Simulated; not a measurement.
# H6Er2O6, r2SCAN: a self-consistent calculation at fixed positions

Program: an electronic-structure code (development build), plane waves with its own PAW datasets. The cell matches entry 4031387 of the Crystallography Open Database, at 0.972 times its volume per atom.

## Input

Lengths are in Å, energies in eV and positions fractional. Keys for the starting density, mixing and convergence are left out.

```yaml
crystal:
  lattice:
    - [6.18392561, 0.0, 0.0]
    - [-3.0919628, 5.35544004, 0.0]
    - [0.0, 0.0, 3.49362576]
  atoms:
    - { symbol: H, position: [0.23, 0.14, 0.25] }
    - { symbol: H, position: [0.09, 0.23, 0.75] }
    - { symbol: H, position: [0.86, 0.09, 0.25] }
    - { symbol: H, position: [0.77, 0.86, 0.75] }
    - { symbol: H, position: [0.91, 0.77, 0.25] }
    - { symbol: H, position: [0.14, 0.91, 0.75] }
    - { symbol: Er, position: [0.33333, 0.66667, 0.25] }
    - { symbol: Er, position: [0.66666, 0.33333, 0.75] }
    - { symbol: O, position: [0.3945, 0.3101, 0.25] }
    - { symbol: O, position: [0.0844, 0.3945, 0.75] }
    - { symbol: O, position: [0.6899, 0.0844, 0.25] }
    - { symbol: O, position: [0.6055, 0.6899, 0.75] }
    - { symbol: O, position: [0.9156, 0.6055, 0.25] }
    - { symbol: O, position: [0.3101, 0.9156, 0.75] }
kpoints:
  mp_grid: { grid: [4, 4, 5], shift: [0.0, 0.0, 0.5] }
magnetization:
  spin_polarized: false
scf:
  occupations: { method: fermi_dirac }
  lower_state_search: standard
hamiltonian:
  pseudopotentials: { kind: paw }
  xc: r2scan
basis:
  ecutwfc: 500
```

## Result

- Free energy: -27710.5159 eV per cell, -1979.3226 eV per atom (its zero depends on the PAW datasets)
- Energy extrapolated to zero smearing: -27710.1246 eV per cell
- Valence electrons: 86
- k-points at the start of the run: 42 (the crystal's symmetry wasn't imposed)
- Spin: not polarised

Electrons near each atom are the smooth valence density's integral over a sphere (radii in Å: H 0.66, Er 1.40, O 0.95). The spheres may overlap, only waves up to 11 Å⁻¹ are summed, and the values aren't ionic charges.

| Atom | Electrons |
|---|---|
| H 1 | 0.91 |
| H 2 | 0.91 |
| H 3 | 0.91 |
| H 4 | 0.91 |
| H 5 | 0.91 |
| H 6 | 0.91 |
| Er 7 | 19.88 |
| Er 8 | 19.88 |
| O 9 | 5.82 |
| O 10 | 5.82 |
| O 11 | 5.82 |
| O 12 | 5.82 |
| O 13 | 5.82 |
| O 14 | 5.82 |

Long-wave Fourier components of the smooth valence density, as its integral over the cell times exp(-iG·r), in electrons:

| h k l | d, Å | Re | Im |
|---|---|---|---|
| 0 1 0 | 5.355 | -19.6 | 0.00 |
| 1 0 0 | 5.355 | -19.6 | 0.00 |
| 1 -1 0 | 5.355 | -19.6 | 0.00 |
| 1 1 0 | 3.092 | 18.7 | 0.00 |
| 1 -2 0 | 3.092 | 18.7 | 0.00 |
| 2 -1 0 | 3.092 | 18.7 | 0.00 |
| 0 1 1 | 2.926 | 17.0 | 0.02 |
| 0 1 -1 | 2.926 | -17.0 | 0.02 |
| 1 0 1 | 2.926 | -17.0 | -0.02 |
| 1 0 -1 | 2.926 | 17.0 | -0.02 |
| 1 -1 1 | 2.926 | 17.0 | 0.02 |
| 1 -1 -1 | 2.926 | -17.0 | 0.02 |
| 0 2 0 | 2.678 | -14.2 | 0.00 |
| 2 0 0 | 2.678 | -14.2 | 0.00 |

This state isn't known to be the ground state.
